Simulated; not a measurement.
# Tl2NB4, a composed functional: a self-consistent calculation at fixed positions

Program: an electronic-structure code (development build), plane waves with its own PAW datasets. The cell is a known structure type with other elements put in, then strained and with its atoms displaced. It was generated, and needn't be a real material.

## Input

Lengths are in Å, energies in eV and positions fractional. Keys for the starting density, mixing and convergence are left out.

```yaml
crystal:
  lattice:
    - [-0.044723, -0.029302, 3.454706]
    - [3.525324, 0.081707, -0.045627]
    - [1.951808, 7.350485, -1.811188]
  atoms:
    - { symbol: Tl, position: [0.214411, 0.785297, 0.348255] }
    - { symbol: Tl, position: [0.812696, 0.180783, 0.642381] }
    - { symbol: "N", position: [0.479891, 0.007647, 0.987747] }
    - { symbol: B, position: [0.378289, 0.659972, 0.768957] }
    - { symbol: B, position: [0.607827, 0.355267, 0.247386] }
    - { symbol: B, position: [0.979785, 0.557002, 0.88482] }
    - { symbol: B, position: [0.0622, 0.471232, 0.108613] }
kpoints:
  mp_grid: { grid: [5, 5, 3], shift: [0.0, 0.0, 0.0] }
magnetization:
  spin_polarized: false
scf:
  occupations: { method: fermi_dirac, width: 0.0748 }
  lower_state_search: "off"
hamiltonian:
  pseudopotentials: { kind: paw }
  xc: { exchange: { b88: 0.39, rpw86: 0.61 }, correlation: pbesol }
total_charge: 1
basis:
  ecutwfc: 420
```

## Result

- Free energy: -24074.7467 eV per cell, -3439.2495 eV per atom (its zero depends on the PAW datasets)
- Energy extrapolated to zero smearing: -24074.7132 eV per cell
- Valence electrons: 42
- k-points at the start of the run: 38
- Spin: not polarised

Electrons near each atom are the smooth valence density's integral over a sphere (radii in Å: Tl 1.40, N 1.02, B 1.15). The spheres may overlap, only waves up to 11 Å⁻¹ are summed, and the values aren't ionic charges.

| Atom | Electrons |
|---|---|
| Tl 1 | 11.36 |
| Tl 2 | 11.32 |
| N 3 | 4.23 |
| B 4 | 2.52 |
| B 5 | 2.47 |
| B 6 | 2.83 |
| B 7 | 2.74 |

Long-wave Fourier components of the smooth valence density, as its integral over the cell times exp(-iG·r), in electrons:

| h k l | d, Å | Re | Im |
|---|---|---|---|
| 0 0 1 | 7.288 | -4.79 | 0.01 |
| 0 0 2 | 3.644 | -3.47 | 0.68 |
| 0 1 1 | 3.459 | 6.69 | 1.76 |
| 0 1 0 | 3.388 | 3.69 | 0.71 |
| 1 0 -1 | 3.373 | 5.90 | -1.85 |
| 1 0 0 | 3.349 | 1.79 | -1.34 |
| 0 1 2 | 2.916 | -9.94 | -2.00 |
| 1 0 -2 | 2.836 | -13.4 | 1.98 |
| 1 0 1 | 2.794 | -12.2 | -0.09 |
| 0 1 -1 | 2.792 | -8.47 | -1.16 |
| 1 -1 -1 | 2.498 | 7.46 | -2.16 |
| 1 1 0 | 2.435 | 7.83 | 0.45 |
| 0 0 3 | 2.429 | 11.3 | 1.48 |
| 1 -1 -2 | 2.395 | -6.86 | 1.04 |

This state isn't known to be the ground state.
